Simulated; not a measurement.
# MoZnLa2O6, a composed functional: a self-consistent calculation at fixed positions

Program: an electronic-structure code (development build), plane waves with its own PAW datasets. The cell is a known structure type with other elements put in, at an estimated volume. It was generated, and needn't be a real material.

## Input

Lengths are in Å, energies in eV and positions fractional. Keys for the starting density, mixing and convergence are left out.

```yaml
crystal:
  lattice:
    - [0.0, 3.938029, 3.938029]
    - [3.938029, 0.0, 3.938029]
    - [3.938029, 3.938029, 0.0]
  atoms:
    - { symbol: Mo, position: [0.0, 0.0, 0.0] }
    - { symbol: Zn, position: [0.5, 0.5, 0.5] }
    - { symbol: La, position: [0.25, 0.25, 0.25] }
    - { symbol: La, position: [0.75, 0.75, 0.75] }
    - { symbol: O, position: [0.75, 0.25, 0.25] }
    - { symbol: O, position: [0.25, 0.75, 0.25] }
    - { symbol: O, position: [0.25, 0.75, 0.75] }
    - { symbol: O, position: [0.75, 0.25, 0.75] }
    - { symbol: O, position: [0.25, 0.25, 0.75] }
    - { symbol: O, position: [0.75, 0.75, 0.25] }
kpoints:
  mp_grid: { grid: [4, 4, 4], shift: [0.0, 0.0, 0.0] }
magnetization:
  spin_polarized: false
scf:
  occupations: { method: fermi_dirac }
  lower_state_search: "off"
hamiltonian:
  pseudopotentials: { kind: paw }
  xc:
    exchange: { pbe: { weight: 1.0, kappa: 0.99, mu: 0.1177 } }
    correlation: pbesol
basis:
  ecutwfc: 420
```

## Result

- Free energy: -23858.0801 eV per cell, -2385.8080 eV per atom (its zero depends on the PAW datasets)
- Energy extrapolated to zero smearing: -23857.9713 eV per cell
- Valence electrons: 84
- k-points at the start of the run: 8
- Spin: not polarised

Electrons near each atom are the smooth valence density's integral over a sphere (radii in Å: Mo 1.40, Zn 1.40, La 1.40, O 0.95). The spheres may overlap, only waves up to 11 Å⁻¹ are summed, and the values aren't ionic charges.

| Atom | Electrons |
|---|---|
| Mo 1 | 13.63 |
| Zn 2 | 12.46 |
| La 3 | 8.11 |
| La 4 | 8.11 |
| O 5 | 5.71 |
| O 6 | 5.71 |
| O 7 | 5.71 |
| O 8 | 5.71 |
| O 9 | 5.71 |
| O 10 | 5.71 |

Long-wave Fourier components of the smooth valence density, as its integral over the cell times exp(-iG·r), in electrons:

| h k l | d, Å | Re | Im |
|---|---|---|---|
| 0 0 1 | 4.547 | 0.38 | 0.00 |
| 0 1 0 | 4.547 | 0.38 | 0.00 |
| 1 0 0 | 4.547 | 0.38 | 0.00 |
| 1 1 1 | 4.547 | 0.38 | 0.00 |
| 0 1 1 | 3.938 | 17.7 | 0.00 |
| 1 0 1 | 3.938 | 17.7 | 0.00 |
| 1 1 0 | 3.938 | 17.7 | 0.00 |
| 0 1 -1 | 2.785 | 13.6 | 0.00 |
| 1 0 -1 | 2.785 | 13.6 | 0.00 |
| 1 1 2 | 2.785 | 13.6 | 0.00 |
| 1 -1 0 | 2.785 | 13.6 | 0.00 |
| 1 2 1 | 2.785 | 13.6 | 0.00 |
| 2 1 1 | 2.785 | 13.6 | 0.00 |
| 0 1 2 | 2.375 | -1.59 | 0.00 |

This state isn't known to be the ground state.
